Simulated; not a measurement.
# Nb2S2Pd, ωPBEh: a self-consistent calculation at fixed positions

Program: an electronic-structure code (development build), plane waves with its own PAW datasets. The cell is a known structure type with other elements put in, at an estimated volume. It was generated, and needn't be a real material.

## Input

Lengths are in Å, energies in eV and positions fractional. Keys for the starting density, mixing and convergence are left out.

```yaml
crystal:
  lattice:
    - [3.354831, 0.0, 0.0]
    - [-1.677415, 2.905372, 0.0]
    - [0.0, 0.0, 8.77141]
  atoms:
    - { symbol: Nb, position: [0.3333, 0.6667, 0.141] }
    - { symbol: Nb, position: [0.6667, 0.3333, 0.859] }
    - { symbol: S, position: [0.3333, 0.6667, 0.667] }
    - { symbol: S, position: [0.6667, 0.3333, 0.333] }
    - { symbol: Pd, position: [0.0, 0.0, 0.0] }
kpoints:
  mp_grid: { grid: [4, 4, 1], shift: [0, 0, 0] }
magnetization:
  spin_polarized: false
scf:
  occupations: { method: cold, width: 0.1525 }
hamiltonian:
  pseudopotentials: { kind: paw }
  xc: wpbeh
basis:
  ecutwfc: 420
```

## Result

The hybrid ran on the mesh above. Its free energy and density were then corrected to a 6×6×2 mesh, by adding the change that a PBE run showed between the two meshes.

- Free energy: -17882.2589 eV per cell, -3576.4518 eV per atom (its zero depends on the PAW datasets)
- Valence electrons: 56
- k-points at the start of the run: 7
- Spin: not polarised

Electrons near each atom are the smooth valence density's integral over a sphere (radii in Å: Nb 1.40, S 1.32, Pd 1.40). The spheres may overlap, only waves up to 11 Å⁻¹ are summed, and the values aren't ionic charges.

| Atom | Electrons |
|---|---|
| Nb 1 | 11.95 |
| Nb 2 | 11.95 |
| S 3 | 5.31 |
| S 4 | 5.31 |
| Pd 5 | 18.93 |

Long-wave Fourier components of the smooth valence density, as its integral over the cell times exp(-iG·r), in electrons:

| h k l | d, Å | Re | Im |
|---|---|---|---|
| 0 0 1 | 8.771 | 26.5 | 0.00 |
| 0 0 2 | 4.386 | 6.69 | 0.00 |
| 0 0 3 | 2.924 | 4.75 | 0.00 |
| 1 0 0 | 2.905 | 2.36 | 0.00 |
| 0 1 0 | 2.905 | 2.36 | 0.00 |
| 1 -1 0 | 2.905 | 2.35 | 0.00 |
| 1 0 1 | 2.758 | 3.25 | 0.00 |
| 1 0 -1 | 2.758 | 12.8 | 0.00 |
| 0 1 1 | 2.758 | 12.8 | 0.00 |
| 0 1 -1 | 2.758 | 3.25 | 0.00 |
| 1 -1 1 | 2.758 | 12.8 | 0.00 |
| 1 -1 -1 | 2.758 | 3.25 | 0.00 |
| 0 1 2 | 2.422 | 22.3 | 0.00 |
| 0 1 -2 | 2.422 | 0.27 | 0.00 |

This state isn't known to be the ground state.
